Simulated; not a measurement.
# Ni3LaGa2, a composed functional: a self-consistent calculation at fixed positions

Program: an electronic-structure code (development build), plane waves with its own PAW datasets. The cell is a known structure type with other elements put in, then strained and with its atoms displaced. It was generated, and needn't be a real material.

## Input

Lengths are in Å, energies in eV and positions fractional. Keys for the starting density, mixing and convergence are left out.

```yaml
crystal:
  lattice:
    - [5.396778, 0.070422, -0.103602]
    - [-2.637402, 4.629393, -0.010261]
    - [-0.072418, -0.050092, 3.772008]
  atoms:
    - { symbol: Ni, position: [0.496081, 0.99641, 0.499287] }
    - { symbol: Ni, position: [0.50019, 0.495904, 0.499387] }
    - { symbol: Ni, position: [0.99065, 0.492276, 0.514328] }
    - { symbol: La, position: [0.991363, 0.996523, 0.003902] }
    - { symbol: Ga, position: [0.325177, 0.657761, 0.003465] }
    - { symbol: Ga, position: [0.668272, 0.331974, 0.002745] }
kpoints:
  mp_grid: { grid: [4, 4, 5], shift: [0.0, 0.0, 0.0] }
magnetization:
  spin_polarized: false
scf:
  occupations: { method: fermi_dirac }
  lower_state_search: "off"
hamiltonian:
  pseudopotentials: { kind: paw }
  xc: { exchange: r2scan, correlation: pbesol }
basis:
  ecutwfc: 500
```

## Result

- Free energy: -31417.6524 eV per cell, -5236.2754 eV per atom (its zero depends on the PAW datasets)
- Energy extrapolated to zero smearing: -31417.5927 eV per cell
- Valence electrons: 91
- k-points at the start of the run: 42
- Spin: not polarised

Electrons near each atom are the smooth valence density's integral over a sphere (radii in Å: Ni 1.38, La 1.40, Ga 1.40). The spheres may overlap, only waves up to 11 Å⁻¹ are summed, and the values aren't ionic charges.

| Atom | Electrons |
|---|---|
| Ni 1 | 17.77 |
| Ni 2 | 17.78 |
| Ni 3 | 17.76 |
| La 4 | 8.27 |
| Ga 5 | 12.45 |
| Ga 6 | 12.47 |

Long-wave Fourier components of the smooth valence density, as its integral over the cell times exp(-iG·r), in electrons:

| h k l | d, Å | Re | Im |
|---|---|---|---|
| 1 0 0 | 4.720 | -19.5 | 0.73 |
| 0 1 0 | 4.662 | -20.5 | -1.04 |
| 1 -1 0 | 4.618 | -20.2 | -0.27 |
| 0 0 1 | 3.769 | -19.1 | 0.69 |
| 1 0 -1 | 3.014 | 9.24 | -1.87 |
| 0 1 -1 | 2.969 | 7.91 | 1.63 |
| 1 -1 -1 | 2.948 | 8.16 | 1.90 |
| 0 1 1 | 2.895 | 7.89 | -0.66 |
| 1 -1 1 | 2.892 | 8.10 | -0.37 |
| 1 0 1 | 2.881 | 8.63 | 0.96 |
| 1 1 0 | 2.723 | 7.45 | -0.54 |
| 2 -1 0 | 2.696 | 7.34 | 0.24 |
| 1 -2 0 | 2.664 | 7.21 | -0.27 |
| 2 0 0 | 2.360 | 29.2 | 1.84 |

This state isn't known to be the ground state.
